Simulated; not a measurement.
# Sr3Sn6Ag6, r2SCAN: a self-consistent calculation at fixed positions

Program: an electronic-structure code (development build), plane waves with its own PAW datasets. The cell is a slab in vacuum. It was generated, and needn't be a real material.

## Input

Lengths are in Å, energies in eV and positions fractional. Keys for the starting density, mixing and convergence are left out.

```yaml
crystal:
  lattice:
    - [6.583213, 0.0, 0.0]
    - [1.32083, -4.482794, 0.0]
    - [0.0, 0.0, 29.77451783]
  atoms:
    - { symbol: Sr, position: [0.199634, 0.958099, 0.3811161] }
    - { symbol: Sr, position: [0.54325, 0.853167, 0.54186885] }
    - { symbol: Sr, position: [0.846585, 0.639342, 0.6876926] }
    - { symbol: Sn, position: [0.257007, 0.405285, 0.28547902] }
    - { symbol: Sn, position: [0.555315, 0.199752, 0.43742196] }
    - { symbol: Sn, position: [0.914579, 0.131701, 0.58966318] }
    - { symbol: Sn, position: [0.862342, 0.572568, 0.32385777] }
    - { symbol: Sn, position: [0.158468, 0.448079, 0.46883898] }
    - { symbol: Sn, position: [0.509344, 0.270845, 0.62775366] }
    - { symbol: Ag, position: [0.669373, 0.163779, 0.34278808] }
    - { symbol: Ag, position: [0.967833, 0.118177, 0.50515135] }
    - { symbol: Ag, position: [0.327365, 0.892833, 0.65031782] }
    - { symbol: Ag, position: [0.799519, 0.650202, 0.41480706] }
    - { symbol: Ag, position: [0.119545, 0.485364, 0.57634393] }
    - { symbol: Ag, position: [0.509433, 0.330481, 0.71452099] }
kpoints:
  mp_grid: { grid: [3, 4, 1], shift: [0.5, 0.0, 0.0] }
magnetization:
  spin_polarized: false
scf:
  occupations: { method: methfessel_paxton, width: 0.0661 }
  lower_state_search: "off"
hamiltonian:
  pseudopotentials: { kind: paw }
  xc: r2scan
efield:
  axis: 3
  dipole_correction: true
basis:
  ecutwfc: 500
```

## Result

- Free energy: -92519.7102 eV per cell, -6167.9807 eV per atom (its zero depends on the PAW datasets)
- Energy extrapolated to zero smearing: -92519.7099 eV per cell
- Valence electrons: 228
- k-points at the start of the run: 7
- Spin: not polarised

Electrons near each atom are the smooth valence density's integral over a sphere (radii in Å: Sr 1.40, Sn 1.40, Ag 1.40). The spheres may overlap, only waves up to 11 Å⁻¹ are summed, and the values aren't ionic charges.

| Atom | Electrons |
|---|---|
| Sr 1 | 7.99 |
| Sr 2 | 7.98 |
| Sr 3 | 7.94 |
| Sn 4 | 12.10 |
| Sn 5 | 12.30 |
| Sn 6 | 12.47 |
| Sn 7 | 12.31 |
| Sn 8 | 12.36 |
| Sn 9 | 12.46 |
| Ag 10 | 18.07 |
| Ag 11 | 18.18 |
| Ag 12 | 18.10 |
| Ag 13 | 18.10 |
| Ag 14 | 18.14 |
| Ag 15 | 18.04 |

Long-wave Fourier components of the smooth valence density, as its integral over the cell times exp(-iG·r), in electrons:

| h k l | d, Å | Re | Im |
|---|---|---|---|
| 0 0 1 | 29.774 | -155 | 6.04 |
| 0 0 2 | 14.887 | 17.7 | -5.07 |
| 0 0 3 | 9.925 | 50.8 | 0.64 |
| 0 0 4 | 7.444 | -24.9 | 0.57 |
| 1 0 0 | 6.315 | 1.22 | 8.12 |
| 1 0 1 | 6.177 | 2.78 | -25.5 |
| 1 0 -1 | 6.177 | -33.3 | 12.0 |
| 0 0 5 | 5.955 | -13.4 | -1.00 |
| 1 0 2 | 5.813 | 3.67 | 7.37 |
| 1 0 -2 | 5.813 | 69.4 | -6.12 |
| 1 0 3 | 5.328 | -5.08 | 30.6 |
| 1 0 -3 | 5.328 | -63.3 | -13.1 |
| 0 0 6 | 4.962 | 6.69 | 7.41 |
| 1 0 4 | 4.815 | 10.4 | -42.6 |

This state isn't known to be the ground state.
